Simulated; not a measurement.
# O12F4Be8B4, a composed functional: a self-consistent calculation at fixed positions

Program: an electronic-structure code (development build), plane waves with its own PAW datasets. The cell is disordered. It was generated, and needn't be a real material.

## Input

Lengths are in Å, energies in eV and positions fractional. Keys for the starting density, mixing and convergence are left out.

```yaml
crystal:
  lattice:
    - [5.952628, 1.019499, 1.11019]
    - [-0.423395, 7.49648, -0.820899]
    - [-0.71434, -0.100395, 6.987779]
  atoms:
    - { symbol: O, position: [0.704799, 0.191527, 0.751046] }
    - { symbol: O, position: [0.096281, 0.992367, 0.843383] }
    - { symbol: O, position: [0.291717, 0.07212, 0.444673] }
    - { symbol: O, position: [0.973904, 0.23266, 0.010158] }
    - { symbol: F, position: [0.245726, 0.420596, 0.966369] }
    - { symbol: F, position: [0.791028, 0.68979, 0.479115] }
    - { symbol: F, position: [0.237605, 0.620346, 0.590066] }
    - { symbol: F, position: [0.439088, 0.535523, 0.354873] }
    - { symbol: Be, position: [0.506565, 0.466874, 0.725444] }
    - { symbol: Be, position: [0.896619, 0.518423, 0.91876] }
    - { symbol: Be, position: [0.060648, 0.245966, 0.682963] }
    - { symbol: Be, position: [0.301688, 0.286129, 0.2285] }
    - { symbol: Be, position: [0.23378, 0.705869, 0.934042] }
    - { symbol: Be, position: [0.789029, 0.438977, 0.253178] }
    - { symbol: Be, position: [0.610296, 0.215257, 0.441344] }
    - { symbol: Be, position: [0.572384, 0.880794, 0.939825] }
    - { symbol: B, position: [0.105679, 0.830632, 0.431516] }
    - { symbol: B, position: [0.846959, 0.002352, 0.143815] }
    - { symbol: B, position: [0.371131, 0.154626, 0.860486] }
    - { symbol: B, position: [0.228091, 0.983202, 0.143124] }
    - { symbol: O, position: [0.634914, 0.217424, 0.04893] }
    - { symbol: O, position: [0.864876, 0.723578, 0.199873] }
    - { symbol: O, position: [0.91556, 0.782761, 0.790185] }
    - { symbol: O, position: [0.770043, 0.95896, 0.551226] }
    - { symbol: O, position: [0.159987, 0.577977, 0.225532] }
    - { symbol: O, position: [0.447031, 0.772353, 0.249736] }
    - { symbol: O, position: [0.054882, 0.447122, 0.463463] }
    - { symbol: O, position: [0.366921, 0.847622, 0.673747] }
kpoints:
  mp_grid: { grid: [3, 3, 3], shift: [0.0, 0.5, 0.5] }
magnetization:
  spin_polarized: false
scf:
  occupations: { method: fermi_dirac }
  lower_state_search: "off"
hamiltonian:
  pseudopotentials: { kind: paw }
  xc: { exchange: rpw86, correlation: lyp }
basis:
  ecutwfc: 420
```

## Result

- Free energy: -11480.6679 eV per cell, -410.0239 eV per atom (its zero depends on the PAW datasets)
- Energy extrapolated to zero smearing: -11480.3892 eV per cell
- Valence electrons: 128
- k-points at the start of the run: 14
- Spin: not polarised

Electrons near each atom are the smooth valence density's integral over a sphere (radii in Å: O 0.95, F 0.96, Be 1.31, B 1.15). The spheres may overlap, only waves up to 11 Å⁻¹ are summed, and the values aren't ionic charges.

| Atom | Electrons |
|---|---|
| O 1 | 5.33 |
| O 2 | 5.28 |
| O 3 | 5.36 |
| O 4 | 5.38 |
| F 5 | 6.64 |
| F 6 | 6.52 |
| F 7 | 6.56 |
| F 8 | 6.57 |
| Be 9 | 1.07 |
| Be 10 | 1.17 |
| Be 11 | 1.13 |
| Be 12 | 1.18 |
| Be 13 | 1.18 |
| Be 14 | 1.13 |
| Be 15 | 1.18 |
| Be 16 | 1.14 |
| B 17 | 1.78 |
| B 18 | 2.00 |
| B 19 | 2.06 |
| B 20 | 2.15 |
| O 21 | 5.36 |
| O 22 | 5.30 |
| O 23 | 5.30 |
| O 24 | 5.21 |
| O 25 | 5.32 |
| O 26 | 5.25 |
| O 27 | 5.32 |
| O 28 | 5.25 |

Long-wave Fourier components of the smooth valence density, as the integral over the cell of the density times exp(-iG·r), in electrons:

| h k l | d, Å | Re | Im |
|---|---|---|---|
| 0 1 0 | 7.463 | -1.58 | 11.9 |
| 0 0 1 | 6.948 | -6.23 | -2.33 |
| 1 0 0 | 6.090 | 8.66 | -10.3 |
| 0 1 -1 | 5.435 | -1.58 | -33.9 |
| 1 1 0 | 4.971 | 0.92 | 14.0 |
| 1 0 1 | 4.800 | 2.89 | 6.36 |
| 0 1 1 | 4.796 | 10.4 | -4.98 |
| 1 -1 0 | 4.501 | -3.69 | 7.94 |
| 1 0 -1 | 4.387 | 7.32 | -3.45 |
| 1 1 -1 | 4.061 | 9.85 | -4.96 |
| 1 -1 1 | 4.049 | 4.55 | -3.37 |
| 1 1 1 | 4.025 | 3.58 | 7.93 |
| 0 2 0 | 3.732 | -3.99 | -8.66 |
| 1 -1 -1 | 3.554 | -2.55 | 3.24 |

This state isn't known to be the ground state.
